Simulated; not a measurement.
# NaBi4As3, PBE: a self-consistent calculation at fixed positions

Program: an electronic-structure code (development build), plane waves with its own PAW datasets. The cell is a known structure type with other elements put in, then strained and with its atoms displaced. It was generated, and needn't be a real material.

## Input

Lengths are in Å, energies in eV and positions fractional. Keys for the starting density, mixing and convergence are left out.

```yaml
crystal:
  lattice:
    - [2.449515, 4.166216, 0.031453]
    - [-2.370568, 4.120636, 0.015505]
    - [0.013878, -2.693956, 11.82207]
  atoms:
    - { symbol: Na, position: [0.495611, 0.502395, 0.52301] }
    - { symbol: Bi, position: [0.092534, 0.031073, 0.286389] }
    - { symbol: Bi, position: [0.942669, 0.856472, 0.708214] }
    - { symbol: Bi, position: [0.354555, 0.309907, 0.889488] }
    - { symbol: Bi, position: [0.701711, 0.685813, 0.079996] }
    - { symbol: As, position: [0.20842, 0.257735, 0.673979] }
    - { symbol: As, position: [0.785129, 0.763136, 0.33141] }
    - { symbol: As, position: [0.021819, 0.972414, 0.998329] }
kpoints:
  mp_grid: { grid: [4, 5, 2], shift: [0.0, 0.0, 0.5] }
magnetization:
  spin_polarized: false
scf:
  occupations: { method: fermi_dirac }
  lower_state_search: "off"
hamiltonian:
  pseudopotentials: { kind: paw }
  xc: pbe
basis:
  ecutwfc: 420
```

## Result

- Free energy: -65638.7103 eV per cell, -8204.8388 eV per atom (its zero depends on the PAW datasets)
- Energy extrapolated to zero smearing: -65638.6367 eV per cell
- Valence electrons: 114
- k-points at the start of the run: 20
- Spin: not polarised

Electrons near each atom are the smooth valence density's integral over a sphere (radii in Å: Na 1.40, Bi 1.40, As 1.40). The spheres may overlap, only waves up to 11 Å⁻¹ are summed, and the values aren't ionic charges.

| Atom | Electrons |
|---|---|
| Na 1 | 8.18 |
| Bi 2 | 12.82 |
| Bi 3 | 12.92 |
| Bi 4 | 12.89 |
| Bi 5 | 12.78 |
| As 6 | 14.22 |
| As 7 | 14.00 |
| As 8 | 13.90 |

Long-wave Fourier components of the smooth valence density, as its integral over the cell times exp(-iG·r), in electrons:

| h k l | d, Å | Re | Im |
|---|---|---|---|
| 0 0 1 | 11.837 | 8.64 | 3.78 |
| 0 0 2 | 5.918 | -6.58 | -0.52 |
| 1 0 0 | 4.177 | 19.2 | -2.09 |
| 1 1 -1 | 4.109 | 22.3 | 2.70 |
| 0 1 0 | 4.104 | 13.4 | 8.08 |
| 1 0 -1 | 4.077 | -16.9 | 2.94 |
| 1 1 0 | 4.045 | -6.36 | 6.27 |
| 0 1 -1 | 4.024 | -13.3 | 7.25 |
| 0 0 3 | 3.946 | 37.5 | 1.72 |
| 1 0 1 | 3.814 | 25.1 | -1.23 |
| 0 1 1 | 3.746 | 29.2 | -5.24 |
| 1 1 -2 | 3.738 | 27.5 | -4.52 |
| 1 0 -2 | 3.598 | -16.3 | 6.22 |
| 1 1 1 | 3.596 | -15.8 | -2.86 |

This state isn't known to be the ground state.
